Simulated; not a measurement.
# Mg18Ir6, r2SCAN: a self-consistent calculation at fixed positions

Program: an electronic-structure code (development build), plane waves with its own PAW datasets. The cell is a slab in vacuum. It was generated, and needn't be a real material.

## Input

Lengths are in Å, energies in eV and positions fractional. Keys for the starting density, mixing and convergence are left out.

```yaml
crystal:
  lattice:
    - [8.053143, 0.0, 0.0]
    - [-0.218331, -4.525223, 0.0]
    - [0.0, 0.0, 27.81230801]
  atoms:
    - { symbol: Mg, position: [0.594301, 0.475789, 0.35627235] }
    - { symbol: Mg, position: [0.595791, 0.940697, 0.51536785] }
    - { symbol: Mg, position: [0.54863, 0.402814, 0.63415412] }
    - { symbol: Mg, position: [0.085015, 0.903837, 0.39568643] }
    - { symbol: Mg, position: [0.074335, 0.401066, 0.55006716] }
    - { symbol: Mg, position: [0.089281, 0.867775, 0.683192] }
    - { symbol: Mg, position: [0.936874, 0.448698, 0.36019114] }
    - { symbol: Mg, position: [0.899259, 0.871297, 0.50045131] }
    - { symbol: Mg, position: [0.875325, 0.333058, 0.64270619] }
    - { symbol: Mg, position: [0.405722, 0.901736, 0.39540662] }
    - { symbol: Mg, position: [0.408659, 0.356907, 0.54334816] }
    - { symbol: Mg, position: [0.430821, 0.8754, 0.68791085] }
    - { symbol: Mg, position: [0.268021, 0.94215, 0.30920066] }
    - { symbol: Mg, position: [0.28676, 0.411485, 0.44729088] }
    - { symbol: Mg, position: [0.21141, 0.860995, 0.58984664] }
    - { symbol: Mg, position: [0.74327, 0.94902, 0.30562009] }
    - { symbol: Mg, position: [0.755905, 0.427119, 0.44824511] }
    - { symbol: Mg, position: [0.763412, 0.902775, 0.59603452] }
    - { symbol: Ir, position: [0.239666, 0.420462, 0.3487954] }
    - { symbol: Ir, position: [0.221723, 0.887828, 0.49962272] }
    - { symbol: Ir, position: [0.250997, 0.382127, 0.64596347] }
    - { symbol: Ir, position: [0.742748, 0.893288, 0.40828294] }
    - { symbol: Ir, position: [0.741581, 0.400151, 0.546219] }
    - { symbol: Ir, position: [0.77259, 0.862972, 0.69437991] }
kpoints:
  mp_grid: { grid: [3, 4, 1], shift: [0.0, 0.5, 0.0] }
magnetization:
  spin_polarized: false
scf:
  occupations: { method: fermi_dirac }
  lower_state_search: "off"
hamiltonian:
  pseudopotentials: { kind: paw }
  xc: r2scan
efield:
  axis: 3
  dipole_correction: true
basis:
  ecutwfc: 500
```

## Result

- Free energy: -106365.2073 eV per cell, -4431.8836 eV per atom (its zero depends on the PAW datasets)
- Energy extrapolated to zero smearing: -106365.0341 eV per cell
- Valence electrons: 282
- k-points at the start of the run: 6
- Spin: not polarised

Electrons near each atom are the smooth valence density's integral over a sphere (radii in Å: Mg 1.40, Ir 1.40). The spheres may overlap, only waves up to 11 Å⁻¹ are summed, and the values aren't ionic charges.

| Atom | Electrons |
|---|---|
| Mg 1 | 9.07 |
| Mg 2 | 9.22 |
| Mg 3 | 9.20 |
| Mg 4 | 9.11 |
| Mg 5 | 9.11 |
| Mg 6 | 9.05 |
| Mg 7 | 9.17 |
| Mg 8 | 9.22 |
| Mg 9 | 9.10 |
| Mg 10 | 9.13 |
| Mg 11 | 9.13 |
| Mg 12 | 8.90 |
| Mg 13 | 9.10 |
| Mg 14 | 9.05 |
| Mg 15 | 9.22 |
| Mg 16 | 8.77 |
| Mg 17 | 9.31 |
| Mg 18 | 9.25 |
| Ir 19 | 16.06 |
| Ir 20 | 16.01 |
| Ir 21 | 15.96 |
| Ir 22 | 16.05 |
| Ir 23 | 16.14 |
| Ir 24 | 15.86 |

Long-wave Fourier components of the smooth valence density, as its integral over the cell times exp(-iG·r), in electrons:

| h k l | d, Å | Re | Im |
|---|---|---|---|
| 0 0 1 | 27.812 | -203 | 9.70 |
| 0 0 2 | 13.906 | 43.1 | -6.11 |
| 0 0 3 | 9.271 | 57.7 | -4.19 |
| 1 0 0 | 8.044 | 2.89 | 1.49 |
| 1 0 1 | 7.727 | -9.84 | 0.42 |
| 1 0 -1 | 7.727 | 5.00 | -3.31 |
| 1 0 2 | 6.963 | 5.69 | 2.44 |
| 1 0 -2 | 6.963 | -3.16 | 4.62 |
| 0 0 4 | 6.953 | -43.5 | 2.80 |
| 1 0 3 | 6.076 | 4.54 | -9.26 |
| 1 0 -3 | 6.076 | -4.76 | -6.86 |
| 0 0 5 | 5.562 | -19.9 | 15.5 |
| 1 0 4 | 5.260 | -7.21 | 9.00 |
| 1 0 -4 | 5.260 | 6.75 | 5.65 |

This state isn't known to be the ground state.
